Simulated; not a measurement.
# Tl2Ge2Se4, r2SCAN: a self-consistent calculation at fixed positions

Program: an electronic-structure code (development build), plane waves with its own PAW datasets. The cell is disordered. It was generated, and needn't be a real material.

## Input

Lengths are in Å, energies in eV and positions fractional. Keys for the starting density, mixing and convergence are left out.

```yaml
crystal:
  lattice:
    - [5.841627, -1.650872, -0.529366]
    - [1.026486, 6.272705, -0.454401]
    - [1.124006, -0.512812, 6.115633]
  atoms:
    - { symbol: Tl, position: [0.212116, 0.292294, 0.991354] }
    - { symbol: Tl, position: [0.238993, 0.985156, 0.383595] }
    - { symbol: Ge, position: [0.735196, 0.314604, 0.833364] }
    - { symbol: Ge, position: [0.578737, 0.670391, 0.146728] }
    - { symbol: Se, position: [0.981228, 0.723498, 0.740812] }
    - { symbol: Se, position: [0.764056, 0.116983, 0.304367] }
    - { symbol: Se, position: [0.373769, 0.465837, 0.537781] }
    - { symbol: Se, position: [0.525431, 0.884088, 0.754654] }
kpoints:
  mp_grid: { grid: [3, 3, 3], shift: [0.5, 0.5, 0.0] }
magnetization:
  spin_polarized: false
scf:
  occupations: { method: cold, width: 0.1032 }
  lower_state_search: "off"
hamiltonian:
  pseudopotentials: { kind: paw }
  xc: r2scan
basis:
  ecutwfc: 500
```

## Result

- Free energy: -53433.2133 eV per cell, -6679.1517 eV per atom (its zero depends on the PAW datasets)
- Energy extrapolated to zero smearing: -53433.2121 eV per cell
- Valence electrons: 118
- k-points at the start of the run: 14
- Spin: not polarised

Electrons near each atom are the smooth valence density's integral over a sphere (radii in Å: Tl 1.40, Ge 1.40, Se 1.40). The spheres may overlap, only waves up to 11 Å⁻¹ are summed, and the values aren't ionic charges.

| Atom | Electrons |
|---|---|
| Tl 1 | 11.17 |
| Tl 2 | 11.19 |
| Ge 3 | 12.36 |
| Ge 4 | 12.37 |
| Se 5 | 14.67 |
| Se 6 | 14.73 |
| Se 7 | 14.75 |
| Se 8 | 14.72 |

Long-wave Fourier components of the smooth valence density, as its integral over the cell times exp(-iG·r), in electrons:

| h k l | d, Å | Re | Im |
|---|---|---|---|
| 0 1 0 | 6.297 | 2.13 | 1.04 |
| 0 0 1 | 6.163 | -2.77 | 12.7 |
| 1 0 0 | 6.030 | -17.5 | 5.12 |
| 0 1 -1 | 4.672 | 6.07 | 7.00 |
| 1 -1 0 | 4.575 | 1.72 | 10.8 |
| 1 0 1 | 4.538 | 2.26 | 15.1 |
| 0 1 1 | 4.178 | -16.1 | -13.8 |
| 1 1 0 | 4.164 | 4.98 | 1.90 |
| 1 0 -1 | 4.113 | 2.68 | 7.73 |
| 1 -1 1 | 3.982 | 14.5 | -11.3 |
| 1 1 -1 | 3.460 | -2.50 | -2.17 |
| 1 1 1 | 3.441 | -23.3 | -27.8 |
| 1 -1 -1 | 3.427 | -12.9 | 15.1 |
| 0 2 0 | 3.148 | -9.10 | 4.95 |

This state isn't known to be the ground state.
